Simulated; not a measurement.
# MnRe2O2H4, LDA +U: a self-consistent calculation at fixed positions

Program: an electronic-structure code (development build), plane waves with its own PAW datasets. The cell is a known structure type with other elements put in, at an estimated volume. It was generated, and needn't be a real material.

## Input

Lengths are in Å, energies in eV and positions fractional. Keys for the starting density, mixing and convergence are left out.

```yaml
crystal:
  lattice:
    - [3.399615, 4.037875, 0.0]
    - [3.399615, -4.037875, 0.0]
    - [0.510598, 0.0, -3.348518]
  atoms:
    - { symbol: Mn, position: [0.0, 0.0, 0.0], spin: 4.5 }
    - { symbol: Re, position: [0.24089, 0.24089, 0.4415], spin: -2.0 }
    - { symbol: Re, position: [0.75911, 0.75911, 0.5585], spin: 2.0 }
    - { symbol: O, position: [0.24432, 0.75568, 0.0], spin: 0.0 }
    - { symbol: O, position: [0.75568, 0.24432, 0.0], spin: 0.0 }
    - { symbol: H, position: [0.408189, 0.786764, 0.889308], spin: 0.0 }
    - { symbol: H, position: [0.213236, 0.591811, 0.110692], spin: 0.0 }
    - { symbol: H, position: [0.591811, 0.213236, 0.110692], spin: 0.0 }
    - { symbol: H, position: [0.786764, 0.408189, 0.889308], spin: 0.0 }
kpoints:
  mp_grid: { grid: [4, 4, 5], shift: [0.5, 0.5, 0.0] }
magnetization:
  spin_polarized: true
scf:
  occupations: { method: fermi_dirac, width: 0.1169 }
hamiltonian:
  pseudopotentials: { kind: paw }
  xc: lda
  hubbard:
    projectors: all-electron-ortho-atomic
    sites:
      - { species: Mn, l: d, u_eff: 4.15 }
      - { species: Re, l: d, u_eff: 1.92 }
    double_counting: amf
basis:
  ecutwfc: 420
```

## Result

- Free energy: -26217.5982 eV per cell, -2913.0665 eV per atom (its zero depends on the PAW datasets)
- Energy extrapolated to zero smearing: -26217.5273 eV per cell
- Valence electrons: 61
- k-points at the start of the run: 26
- Spin: collinear
- Total spin moment of the cell: about -1.8 μB

Electrons near each atom are the smooth valence density's integral over a sphere (radii in Å: Mn 1.40, Re 1.40, O 0.95, H 0.66). The spheres may overlap, only waves up to 11 Å⁻¹ are summed, and the values aren't ionic charges. The spin moments are the program's own, from other spheres that don't overlap.

| Atom | Electrons | Spin moment, μB |
|---|---|---|
| Mn 1 | 15.68 | 0.37 |
| Re 2 | 13.54 | -0.91 |
| Re 3 | 13.54 | -0.20 |
| O 4 | 6.15 | -0.01 |
| O 5 | 6.15 | -0.01 |
| H 6 | 1.30 | 0.00 |
| H 7 | 1.30 | 0.00 |
| H 8 | 1.30 | 0.00 |
| H 9 | 1.30 | 0.00 |

Long-wave Fourier components of the smooth valence density, as its integral over the cell times exp(-iG·r), in electrons:

| h k l | d, Å | Re | Im |
|---|---|---|---|
| 0 1 0 | 5.166 | 13.9 | 0.01 |
| 1 0 0 | 5.166 | 13.9 | 0.01 |
| 1 -1 0 | 4.038 | 21.1 | 0.00 |
| 1 1 0 | 3.361 | 3.09 | 0.01 |
| 0 0 1 | 3.349 | 5.11 | 0.01 |
| 0 1 1 | 2.971 | 3.05 | -0.01 |
| 1 0 1 | 2.971 | 3.05 | -0.01 |
| 0 1 -1 | 2.672 | 14.0 | -0.05 |
| 1 0 -1 | 2.672 | 14.0 | -0.05 |
| 0 2 0 | 2.583 | -12.8 | 0.00 |
| 2 0 0 | 2.583 | -12.8 | 0.00 |
| 1 -1 1 | 2.578 | -12.3 | -0.01 |
| 1 -1 -1 | 2.578 | -12.3 | 0.01 |
| 1 1 1 | 2.574 | 30.9 | -0.01 |

This state isn't known to be the ground state.
